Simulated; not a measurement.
# Mg2Ba2Ge2, RPBE: a self-consistent calculation at fixed positions

Program: an electronic-structure code (development build), plane waves with its own PAW datasets. The cell matches entry 9008328 of the Crystallography Open Database, at 0.998 times its volume per atom.

## Input

Lengths are in Å, energies in eV and positions fractional. Keys for the starting density, mixing and convergence are left out.

```yaml
crystal:
  lattice:
    - [4.63617, 0.0, 0.0]
    - [0.0, 4.63617, 0.0]
    - [0.0, 0.0, 7.913462]
  atoms:
    - { symbol: Mg, position: [0.0, 0.0, 0.0] }
    - { symbol: Mg, position: [0.5, 0.5, 0.0] }
    - { symbol: Ba, position: [0.5, 0.0, 0.661] }
    - { symbol: Ba, position: [0.0, 0.5, 0.339] }
    - { symbol: Ge, position: [0.5, 0.0, 0.205] }
    - { symbol: Ge, position: [0.0, 0.5, 0.795] }
kpoints:
  mp_grid: { grid: [4, 4, 3], shift: [0.0, 0.0, 0.5] }
magnetization:
  spin_polarized: false
scf:
  occupations: { method: fermi_dirac }
  lower_state_search: "off"
hamiltonian:
  pseudopotentials: { kind: paw }
  xc: rpbe
basis:
  ecutwfc: 420
```

## Result

- Free energy: -24376.1248 eV per cell, -4062.6875 eV per atom (its zero depends on the PAW datasets)
- Energy extrapolated to zero smearing: -24376.1095 eV per cell
- Valence electrons: 68
- k-points at the start of the run: 12
- Spin: not polarised

Electrons near each atom are the smooth valence density's integral over a sphere (radii in Å: Mg 1.40, Ba 1.40, Ge 1.40). The spheres may overlap, only waves up to 11 Å⁻¹ are summed, and the values aren't ionic charges.

| Atom | Electrons |
|---|---|
| Mg 1 | 8.92 |
| Mg 2 | 8.92 |
| Ba 3 | 7.35 |
| Ba 4 | 7.35 |
| Ge 5 | 12.88 |
| Ge 6 | 12.88 |

Long-wave Fourier components of the smooth valence density, as its integral over the cell times exp(-iG·r), in electrons:

| h k l | d, Å | Re | Im |
|---|---|---|---|
| 0 0 1 | 7.913 | 17.3 | 0.00 |
| 0 1 1 | 4.000 | 0.00 | -12.9 |
| 0 1 -1 | 4.000 | 0.00 | 12.9 |
| 1 0 1 | 4.000 | 0.00 | 12.9 |
| 1 0 -1 | 4.000 | 0.00 | -12.9 |
| 0 0 2 | 3.957 | -7.85 | 0.00 |
| 1 1 0 | 3.278 | -13.7 | 0.00 |
| 1 -1 0 | 3.278 | -13.7 | 0.00 |
| 1 1 1 | 3.029 | 12.6 | 0.00 |
| 1 1 -1 | 3.029 | 12.6 | 0.00 |
| 1 -1 1 | 3.029 | 12.6 | 0.00 |
| 1 -1 -1 | 3.029 | 12.6 | 0.00 |
| 0 1 2 | 3.010 | 0.00 | -16.6 |
| 0 1 -2 | 3.010 | 0.00 | 16.6 |

This state isn't known to be the ground state.
